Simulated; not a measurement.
# S4Nb2Na2, PBE: a self-consistent calculation at fixed positions

Program: an electronic-structure code (development build), plane waves with its own PAW datasets. The cell matches entry 1538424 of the Crystallography Open Database, at 1.034 times its volume per atom.

## Input

Lengths are in Å, energies in eV and positions fractional. Keys for the starting density, mixing and convergence are left out.

```yaml
crystal:
  lattice:
    - [1.701666, 2.94737, 0.0]
    - [-1.701666, 2.94737, 0.0]
    - [0.0, 0.0, 14.681039]
  atoms:
    - { symbol: S, position: [0.3333, 0.3334, 0.142] }
    - { symbol: S, position: [0.6666, 0.6667, 0.642] }
    - { symbol: S, position: [0.3333, 0.3334, 0.358] }
    - { symbol: S, position: [0.6667, 0.6667, 0.858] }
    - { symbol: Nb, position: [0.0, 0.0, 0.25] }
    - { symbol: Nb, position: [0.0, 0.0, 0.75] }
    - { symbol: Na, position: [0.0, 0.0, 0.0] }
    - { symbol: Na, position: [0.0, 0.0, 0.5] }
kpoints:
  mp_grid: { grid: [6, 6, 2], shift: [0.0, 0.0, 0.5] }
magnetization:
  spin_polarized: false
scf:
  occupations: { method: fermi_dirac }
  lower_state_search: "off"
hamiltonian:
  pseudopotentials: { kind: paw }
  xc: pbe
basis:
  ecutwfc: 420
```

## Result

- Free energy: -15695.5525 eV per cell, -1961.9441 eV per atom (its zero depends on the PAW datasets)
- Energy extrapolated to zero smearing: -15695.5501 eV per cell
- Valence electrons: 68
- k-points at the start of the run: 21
- Spin: not polarised

Electrons near each atom are the smooth valence density's integral over a sphere (radii in Å: S 1.32, Nb 1.40, Na 1.40). The spheres may overlap, only waves up to 11 Å⁻¹ are summed, and the values aren't ionic charges.

| Atom | Electrons |
|---|---|
| S 1 | 5.49 |
| S 2 | 5.49 |
| S 3 | 5.49 |
| S 4 | 5.49 |
| Nb 5 | 11.38 |
| Nb 6 | 11.38 |
| Na 7 | 8.32 |
| Na 8 | 8.32 |

Long-wave Fourier components of the smooth valence density, as its integral over the cell times exp(-iG·r), in electrons:

| h k l | d, Å | Re | Im |
|---|---|---|---|
| 0 0 2 | 7.340 | -10.7 | 0.00 |
| 0 0 4 | 3.670 | 17.7 | 0.00 |
| 0 1 0 | 2.947 | 21.3 | 0.00 |
| 1 1 0 | 2.947 | 21.3 | 0.00 |
| 1 0 0 | 2.947 | 21.3 | 0.00 |
| 0 1 1 | 2.890 | -6.62 | 0.00 |
| 0 1 -1 | 2.890 | 6.62 | 0.00 |
| 1 1 1 | 2.890 | 6.62 | 0.00 |
| 1 1 -1 | 2.890 | -6.62 | 0.00 |
| 1 0 1 | 2.890 | -6.62 | 0.00 |
| 1 0 -1 | 2.890 | 6.62 | 0.00 |
| 0 1 2 | 2.735 | 1.67 | 0.00 |
| 0 1 -2 | 2.735 | 1.67 | 0.00 |
| 1 1 2 | 2.735 | 1.67 | 0.00 |

This state isn't known to be the ground state.
